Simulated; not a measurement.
# Tl4O4Au4, r2SCAN: a self-consistent calculation at fixed positions

Program: an electronic-structure code (development build), plane waves with its own PAW datasets. The cell is a known structure type with other elements put in, at an estimated volume. It was generated, and needn't be a real material.

## Input

Lengths are in Å, energies in eV and positions fractional. Keys for the starting density, mixing and convergence are left out.

```yaml
crystal:
  lattice:
    - [0.0, 0.0, 5.671968]
    - [4.669951, -4.669951, 2.835984]
    - [4.669951, 4.669951, -2.835984]
  atoms:
    - { symbol: Tl, position: [0.75, 0.184, 0.184] }
    - { symbol: Tl, position: [0.066, 0.184, 0.816] }
    - { symbol: Tl, position: [0.75, 0.816, 0.816] }
    - { symbol: Tl, position: [0.434, 0.816, 0.184] }
    - { symbol: O, position: [0.25, 0.186, 0.186] }
    - { symbol: O, position: [0.564, 0.186, 0.814] }
    - { symbol: O, position: [0.25, 0.814, 0.814] }
    - { symbol: O, position: [0.936, 0.814, 0.186] }
    - { symbol: Au, position: [0.397, 0.206, 0.5] }
    - { symbol: Au, position: [0.397, 0.5, 0.794] }
    - { symbol: Au, position: [0.103, 0.794, 0.5] }
    - { symbol: Au, position: [0.103, 0.5, 0.206] }
kpoints:
  mp_grid: { grid: [4, 3, 3], shift: [0.5, 0.5, 0.5] }
magnetization:
  spin_polarized: false
scf:
  occupations: { method: fermi_dirac, width: 0.015 }
  lower_state_search: "off"
hamiltonian:
  pseudopotentials: { kind: paw }
  xc: r2scan
basis:
  ecutwfc: 500
```

## Result

- Free energy: -100755.5616 eV per cell, -8396.2968 eV per atom (its zero depends on the PAW datasets)
- Energy extrapolated to zero smearing: -100755.5616 eV per cell
- Valence electrons: 152
- k-points at the start of the run: 12
- Spin: not polarised

Electrons near each atom are the smooth valence density's integral over a sphere (radii in Å: Tl 1.40, O 0.95, Au 1.40). The spheres may overlap, only waves up to 11 Å⁻¹ are summed, and the values aren't ionic charges.

| Atom | Electrons |
|---|---|
| Tl 1 | 11.22 |
| Tl 2 | 11.22 |
| Tl 3 | 11.22 |
| Tl 4 | 11.22 |
| O 5 | 5.65 |
| O 6 | 5.65 |
| O 7 | 5.65 |
| O 8 | 5.65 |
| Au 9 | 17.95 |
| Au 10 | 17.95 |
| Au 11 | 17.95 |
| Au 12 | 17.95 |

Long-wave Fourier components of the smooth valence density, as its integral over the cell times exp(-iG·r), in electrons:

| h k l | d, Å | Re | Im |
|---|---|---|---|
| 0 0 1 | 6.604 | 2.01 | 0.00 |
| 0 1 0 | 6.604 | 2.01 | 0.00 |
| 1 0 0 | 4.848 | 0.00 | -32.2 |
| 1 0 -1 | 4.848 | 0.00 | 32.2 |
| 1 1 0 | 4.848 | 0.00 | 32.2 |
| 1 1 -1 | 4.848 | 0.00 | -32.2 |
| 0 1 1 | 4.670 | -7.27 | 0.00 |
| 0 1 -1 | 4.670 | -7.27 | 0.00 |
| 1 0 1 | 3.363 | 0.00 | -1.91 |
| 1 0 -2 | 3.363 | 0.00 | 1.91 |
| 1 1 1 | 3.363 | 0.00 | 1.91 |
| 1 1 -2 | 3.363 | 0.00 | -1.91 |
| 1 2 0 | 3.363 | 0.00 | 1.91 |
| 1 2 -1 | 3.363 | 0.00 | -1.91 |

This state isn't known to be the ground state.
